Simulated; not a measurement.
# K2H8Si2, PBE: a self-consistent calculation at fixed positions

Program: an electronic-structure code (development build), plane waves with its own PAW datasets. The cell is a known structure type with other elements put in, at an estimated volume. It was generated, and needn't be a real material.

## Input

Lengths are in Å, energies in eV and positions fractional. Keys for the starting density, mixing and convergence are left out.

```yaml
crystal:
  lattice:
    - [4.917287, 0.0, 0.0]
    - [0.0, 4.917287, 0.0]
    - [0.0, 0.0, 6.898543]
  atoms:
    - { symbol: K, position: [0.75, 0.25, 0.25] }
    - { symbol: K, position: [0.25, 0.75, 0.75] }
    - { symbol: H, position: [0.25, 0.54, 0.144] }
    - { symbol: H, position: [0.96, 0.25, 0.644] }
    - { symbol: H, position: [0.25, 0.96, 0.144] }
    - { symbol: H, position: [0.54, 0.25, 0.644] }
    - { symbol: H, position: [0.75, 0.46, 0.856] }
    - { symbol: H, position: [0.46, 0.75, 0.356] }
    - { symbol: H, position: [0.75, 0.04, 0.856] }
    - { symbol: H, position: [0.04, 0.75, 0.356] }
    - { symbol: Si, position: [0.75, 0.25, 0.75] }
    - { symbol: Si, position: [0.25, 0.75, 0.25] }
kpoints:
  mp_grid: { grid: [4, 4, 3], shift: [0.5, 0.5, 0.5] }
magnetization:
  spin_polarized: false
scf:
  occupations: { method: fermi_dirac }
  lower_state_search: "off"
hamiltonian:
  pseudopotentials: { kind: paw }
  xc: pbe
basis:
  ecutwfc: 420
```

## Result

- Free energy: -4466.9044 eV per cell, -372.2420 eV per atom (its zero depends on the PAW datasets)
- Energy extrapolated to zero smearing: -4466.8443 eV per cell
- Valence electrons: 34
- k-points at the start of the run: 6
- Spin: not polarised

Electrons near each atom are the smooth valence density's integral over a sphere (radii in Å: K 1.40, H 0.66, Si 1.40). The spheres may overlap, only waves up to 11 Å⁻¹ are summed, and the values aren't ionic charges.

| Atom | Electrons |
|---|---|
| K 1 | 7.85 |
| K 2 | 7.85 |
| H 3 | 0.87 |
| H 4 | 0.87 |
| H 5 | 0.87 |
| H 6 | 0.87 |
| H 7 | 0.87 |
| H 8 | 0.87 |
| H 9 | 0.87 |
| H 10 | 0.87 |
| Si 11 | 5.08 |
| Si 12 | 5.08 |

Long-wave Fourier components of the smooth valence density, as its integral over the cell times exp(-iG·r), in electrons:

| h k l | d, Å | Re | Im |
|---|---|---|---|
| 0 1 1 | 4.004 | -5.20 | 0.00 |
| 0 1 -1 | 4.004 | 5.20 | 0.00 |
| 1 0 1 | 4.004 | 5.20 | 0.00 |
| 1 0 -1 | 4.004 | -5.20 | 0.00 |
| 1 1 0 | 3.477 | 15.9 | 0.00 |
| 1 -1 0 | 3.477 | -15.9 | 0.00 |
| 0 0 2 | 3.449 | -15.7 | 0.00 |
| 0 1 2 | 2.824 | -2.03 | 0.00 |
| 0 1 -2 | 2.824 | 2.03 | 0.00 |
| 1 0 2 | 2.824 | -2.03 | 0.00 |
| 1 0 -2 | 2.824 | 2.03 | 0.00 |
| 0 2 0 | 2.459 | -9.64 | 0.00 |
| 2 0 0 | 2.459 | -9.64 | 0.00 |
| 1 1 2 | 2.449 | -9.55 | 0.00 |

This state isn't known to be the ground state.
